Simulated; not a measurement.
# Se6Bi6, a composed functional: a self-consistent calculation at fixed positions

Program: an electronic-structure code (development build), plane waves with its own PAW datasets. The cell is a known structure type with other elements put in, then strained and with its atoms displaced. It was generated, and needn't be a real material.

## Input

Lengths are in Å, energies in eV and positions fractional. Keys for the starting density, mixing and convergence are left out.

```yaml
crystal:
  lattice:
    - [2.177024, 3.69002, -0.008701]
    - [-2.151169, 3.675092, 0.002303]
    - [-0.059846, -0.020089, 23.028266]
  atoms:
    - { symbol: Se, position: [0.36383, 0.303679, 0.057484] }
    - { symbol: Se, position: [0.701879, 0.684972, 0.961424] }
    - { symbol: Se, position: [0.660216, 0.750922, 0.230441] }
    - { symbol: Se, position: [0.278002, 0.438151, 0.793476] }
    - { symbol: Se, position: [5.3e-05, 0.089215, 0.374073] }
    - { symbol: Se, position: [0.948035, 0.02397, 0.630175] }
    - { symbol: Bi, position: [0.075997, 0.877991, 0.128212] }
    - { symbol: Bi, position: [0.991182, 0.021243, 0.891028] }
    - { symbol: Bi, position: [0.34032, 0.318085, 0.288511] }
    - { symbol: Bi, position: [0.667003, 0.676955, 0.704893] }
    - { symbol: Bi, position: [0.747304, 0.581209, 0.463458] }
    - { symbol: Bi, position: [0.349845, 0.306369, 0.524005] }
kpoints:
  mp_grid: { grid: [5, 5, 1], shift: [0.0, 0.5, 0.0] }
magnetization:
  spin_polarized: false
scf:
  occupations: { method: gaussian, width: 0.0868 }
  lower_state_search: "off"
hamiltonian:
  pseudopotentials: { kind: paw }
  xc:
    exchange: { pbe: { weight: 1.0, kappa: 0.675, mu: 0.2169 } }
    correlation: lda
basis:
  ecutwfc: 420
```

## Result

- Free energy: -107932.7534 eV per cell, -8994.3961 eV per atom (its zero depends on the PAW datasets)
- Energy extrapolated to zero smearing: -107932.7431 eV per cell
- Valence electrons: 186
- k-points at the start of the run: 13
- Spin: not polarised

Electrons near each atom are the smooth valence density's integral over a sphere (radii in Å: Se 1.40, Bi 1.40). The spheres may overlap, only waves up to 11 Å⁻¹ are summed, and the values aren't ionic charges.

| Atom | Electrons |
|---|---|
| Se 1 | 14.88 |
| Se 2 | 14.89 |
| Se 3 | 15.13 |
| Se 4 | 14.90 |
| Se 5 | 14.96 |
| Se 6 | 14.89 |
| Bi 7 | 12.70 |
| Bi 8 | 12.60 |
| Bi 9 | 12.79 |
| Bi 10 | 12.62 |
| Bi 11 | 13.03 |
| Bi 12 | 13.01 |

Long-wave Fourier components of the smooth valence density, as its integral over the cell times exp(-iG·r), in electrons:

| h k l | d, Å | Re | Im |
|---|---|---|---|
| 0 0 1 | 23.028 | -0.56 | -4.57 |
| 0 0 2 | 11.514 | -0.04 | 2.12 |
| 0 0 3 | 7.676 | 4.58 | 0.99 |
| 0 0 4 | 5.757 | 6.84 | 2.60 |
| 0 0 5 | 4.606 | -11.6 | -9.00 |
| 0 0 6 | 3.838 | -7.29 | 9.58 |
| 1 0 0 | 3.743 | 5.73 | 2.84 |
| 0 1 0 | 3.720 | -1.30 | -0.15 |
| 1 0 -1 | 3.697 | -4.68 | -12.3 |
| 1 0 1 | 3.691 | -10.3 | -0.90 |
| 1 1 0 | 3.683 | -7.60 | 5.33 |
| 0 1 1 | 3.675 | -3.63 | 6.68 |
| 0 1 -1 | 3.671 | 0.33 | 20.8 |
| 1 1 -1 | 3.637 | -2.34 | 0.87 |

This state isn't known to be the ground state.
